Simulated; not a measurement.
# Ni4As4, LDA with spin-orbit coupling: a self-consistent calculation at fixed positions

Program: an electronic-structure code (development build), plane waves with its own PAW datasets. The cell is a known structure type with other elements put in, then strained and with its atoms displaced. It was generated, and needn't be a real material.

## Input

Lengths are in Å, energies in eV and positions fractional. Keys for the starting density, mixing and convergence are left out.

```yaml
crystal:
  lattice:
    - [5.971523, 0.01291, -0.039286]
    - [0.011704, 5.393681, 0.005536]
    - [-0.023021, 0.003578, 3.459428]
  atoms:
    - { symbol: Ni, position: [0.190617, 0.0025, 0.263828] }
    - { symbol: Ni, position: [0.807927, 0.996803, 0.760478] }
    - { symbol: Ni, position: [0.692806, 0.494196, 0.767721] }
    - { symbol: Ni, position: [0.309876, 0.498189, 0.259427] }
    - { symbol: As, position: [0.570535, 0.184438, 0.272819] }
    - { symbol: As, position: [0.428585, 0.814506, 0.76283] }
    - { symbol: As, position: [0.072939, 0.318198, 0.752062] }
    - { symbol: As, position: [0.939972, 0.689538, 0.251957] }
kpoints:
  mp_grid: { grid: [3, 4, 5], shift: [0.0, 0.5, 0.0] }
magnetization:
  noncollinear: true
  spin_orbit: true
scf:
  occupations: { method: fermi_dirac, width: 0.0884 }
hamiltonian:
  pseudopotentials: { kind: paw_fr }
  xc: lda
basis:
  ecutwfc: 420
```

## Result

- Free energy: -42191.8832 eV per cell, -5273.9854 eV per atom (its zero depends on the PAW datasets)
- Energy extrapolated to zero smearing: -42191.8240 eV per cell
- Valence electrons: 132
- k-points at the start of the run: 30
- Spin: spinor wavefunctions, with every site's spin moment under 0.01 μB

Electrons near each atom are the smooth valence density's integral over a sphere (radii in Å: Ni 1.38, As 1.40). The spheres may overlap, only waves up to 11 Å⁻¹ are summed, and the values aren't ionic charges.

| Atom | Electrons |
|---|---|
| Ni 1 | 17.98 |
| Ni 2 | 17.92 |
| Ni 3 | 17.89 |
| Ni 4 | 17.98 |
| As 5 | 14.31 |
| As 6 | 14.28 |
| As 7 | 14.29 |
| As 8 | 14.33 |

Long-wave Fourier components of the smooth valence density, as the integral over the cell of the density times exp(-iG·r), in electrons:

| h k l | d, Å | Re | Im |
|---|---|---|---|
| 1 0 0 | 5.971 | 0.32 | -0.89 |
| 0 1 0 | 5.394 | 0.12 | -0.43 |
| 1 1 0 | 4.011 | 5.55 | 1.36 |
| 1 -1 0 | 3.994 | 4.75 | -0.31 |
| 0 0 1 | 3.459 | -0.23 | 0.03 |
| 1 0 -1 | 3.010 | 34.2 | 3.29 |
| 2 0 0 | 2.986 | -14.4 | -0.87 |
| 1 0 1 | 2.976 | -33.6 | 2.78 |
| 0 1 1 | 2.915 | -1.23 | 1.40 |
| 0 1 -1 | 2.909 | -1.25 | 2.15 |
| 0 2 0 | 2.697 | 26.0 | 1.91 |
| 1 1 -1 | 2.629 | -30.1 | -1.88 |
| 1 -1 -1 | 2.628 | 30.4 | 1.91 |
| 2 1 0 | 2.617 | -26.0 | 1.64 |

This state isn't known to be the ground state.
